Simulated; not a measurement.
# C2OH6, r2SCAN: a self-consistent calculation at fixed positions

Program: an electronic-structure code (development build), plane waves with its own PAW datasets. The system is an isolated atom, molecule or cluster in a periodic box.

## Input

Lengths are in Å, energies in eV and positions fractional. Keys for the starting density, mixing and convergence are left out.

```yaml
crystal:
  lattice:
    - [13.791994, 0.0, 0.0]
    - [0.0, 14.32367, 0.0]
    - [0.0, 0.0, 14.434565]
  atoms:
    - { symbol: C, position: [0.514585222, 0.470860987, 0.461962435] }
    - { symbol: C, position: [0.458201966, 0.524641317, 0.535929624] }
    - { symbol: O, position: [0.512712449, 0.557435454, 0.605686435] }
    - { symbol: H, position: [0.472612947, 0.468354176, 0.394313565] }
    - { symbol: H, position: [0.522019437, 0.39736639, 0.471764546] }
    - { symbol: H, position: [0.587315289, 0.508029403, 0.451098557] }
    - { symbol: H, position: [0.412684711, 0.480396293, 0.56813205] }
    - { symbol: H, position: [0.418264159, 0.584170336, 0.497710088] }
    - { symbol: H, position: [0.567053376, 0.60263361, 0.572916442] }
kpoints:
  mp_grid: { grid: [1, 1, 1], shift: [0.0, 0.0, 0.0] }
magnetization:
  spin_polarized: false
scf:
  occupations: { method: fermi_dirac }
  lower_state_search: "off"
hamiltonian:
  pseudopotentials: { kind: paw }
  xc: r2scan
basis:
  ecutwfc: 500
```

## Result

- Free energy: -1167.1474 eV per cell, -129.6830 eV per atom (its zero depends on the PAW datasets)
- Energy extrapolated to zero smearing: -1167.1474 eV per cell
- Valence electrons: 20
- k-points at the start of the run: 1
- Spin: not polarised

Electrons near each atom are the smooth valence density's integral over a sphere (radii in Å: C 1.06, O 0.95, H 0.66). The spheres may overlap, only waves up to 11 Å⁻¹ are summed, and the values aren't ionic charges.

| Atom | Electrons |
|---|---|
| C 1 | 4.57 |
| C 2 | 5.05 |
| O 3 | 5.96 |
| H 4 | 0.83 |
| H 5 | 0.91 |
| H 6 | 0.81 |
| H 7 | 1.01 |
| H 8 | 0.83 |
| H 9 | 0.79 |

Long-wave Fourier components of the smooth valence density, as its integral over the cell times exp(-iG·r), in electrons:

| h k l | d, Å | Re | Im |
|---|---|---|---|
| 0 0 1 | 14.435 | -17.6 | 3.44 |
| 0 1 0 | 14.324 | -18.6 | 2.19 |
| 1 0 0 | 13.792 | -18.9 | -0.32 |
| 0 1 1 | 10.167 | 14.4 | -4.82 |
| 0 1 -1 | 10.167 | 18.4 | 1.43 |
| 1 0 1 | 9.972 | 16.7 | -2.92 |
| 1 0 -1 | 9.972 | 16.5 | 3.71 |
| 1 1 0 | 9.935 | 17.7 | -1.70 |
| 1 -1 0 | 9.935 | 17.5 | 2.40 |
| 1 1 1 | 8.184 | -13.8 | 4.00 |
| 1 1 -1 | 8.184 | -17.4 | -1.67 |
| 1 -1 1 | 8.184 | -17.4 | 1.20 |
| 1 -1 -1 | 8.184 | -13.2 | -5.15 |
| 0 0 2 | 7.217 | 11.6 | -5.11 |

This state isn't known to be the ground state.
